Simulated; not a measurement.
# F6LiErSe2, r2SCAN +U: a self-consistent calculation at fixed positions

Program: an electronic-structure code (development build), plane waves with its own PAW datasets. The cell is a known structure type with other elements put in, at an estimated volume. It was generated, and needn't be a real material.

## Input

Lengths are in Å, energies in eV and positions fractional. Keys for the starting density, mixing and convergence are left out.

```yaml
crystal:
  lattice:
    - [0.0, 4.07698157, 4.07698157]
    - [4.07698157, 0.0, 4.07698157]
    - [4.07698157, 4.07698157, 0.0]
  atoms:
    - { symbol: F, position: [0.756, 0.244, 0.244] }
    - { symbol: F, position: [0.244, 0.756, 0.244] }
    - { symbol: F, position: [0.244, 0.756, 0.756] }
    - { symbol: F, position: [0.756, 0.244, 0.756] }
    - { symbol: F, position: [0.244, 0.244, 0.756] }
    - { symbol: F, position: [0.756, 0.756, 0.244] }
    - { symbol: Li, position: [0.5, 0.5, 0.5] }
    - { symbol: Er, position: [0.0, 0.0, 0.0], spin: 3.0 }
    - { symbol: Se, position: [0.25, 0.25, 0.25] }
    - { symbol: Se, position: [0.75, 0.75, 0.75] }
kpoints:
  mp_grid: { grid: [4, 4, 4], shift: [0.0, 0.0, 0.0] }
magnetization:
  spin_polarized: true
scf:
  occupations: { method: fermi_dirac }
hamiltonian:
  pseudopotentials: { kind: paw }
  xc: r2scan
  hubbard:
    projectors: all-electron-ortho-atomic
    sites: [{ species: Er, l: f, u_eff: 2.99 }]
basis:
  ecutwfc: 500
```

## Result

- Free energy: -28122.6213 eV per cell, -2812.2621 eV per atom (its zero depends on the PAW datasets)
- Energy extrapolated to zero smearing: -28122.6131 eV per cell
- Valence electrons: 99
- k-points at the start of the run: 36 (the crystal's symmetry wasn't imposed)
- Spin: collinear
- Total spin moment of the cell: about 9.0 μB

Electrons near each atom are the smooth valence density's integral over a sphere (radii in Å: F 0.96, Li 1.40, Er 1.40, Se 1.40). The spheres may overlap, only waves up to 11 Å⁻¹ are summed, and the values aren't ionic charges. The spin moments are the program's own, from other spheres that don't overlap.

| Atom | Electrons | Spin moment, μB |
|---|---|---|
| F 1 | 6.77 | 0.15 |
| F 2 | 6.77 | 0.15 |
| F 3 | 6.77 | 0.15 |
| F 4 | 6.77 | 0.15 |
| F 5 | 6.77 | 0.15 |
| F 6 | 6.77 | 0.15 |
| Li 7 | 3.11 | 0.00 |
| Er 8 | 20.96 | 2.95 |
| Se 9 | 14.27 | 2.00 |
| Se 10 | 14.27 | 2.00 |

Eigenvalues of the Hubbard occupation matrices (spin up; spin down):

- Er 8 4f: 1.00 1.00 1.00 1.00 1.00 1.00 1.00; 0.01 0.02 0.02 0.98 1.00 1.00 1.00

Long-wave Fourier components of the smooth valence density, as its integral over the cell times exp(-iG·r), in electrons:

| h k l | d, Å | Re | Im |
|---|---|---|---|
| 0 0 1 | 4.708 | 17.1 | 0.00 |
| 0 1 0 | 4.708 | 17.1 | 0.00 |
| 1 0 0 | 4.708 | 17.1 | 0.00 |
| 1 1 1 | 4.708 | 17.1 | 0.00 |
| 0 1 1 | 4.077 | 6.59 | 0.00 |
| 1 0 1 | 4.077 | 6.59 | 0.00 |
| 1 1 0 | 4.077 | 6.59 | 0.00 |
| 0 1 -1 | 2.883 | 26.0 | 0.00 |
| 1 0 -1 | 2.883 | 26.0 | 0.00 |
| 1 1 2 | 2.883 | 26.0 | 0.00 |
| 1 -1 0 | 2.883 | 26.0 | 0.00 |
| 1 2 1 | 2.883 | 26.0 | 0.00 |
| 2 1 1 | 2.883 | 26.0 | 0.00 |
| 0 1 2 | 2.458 | 10.5 | 0.00 |

This state isn't known to be the ground state. An open f shell has many self-consistent states, and a run often ends in a higher one.
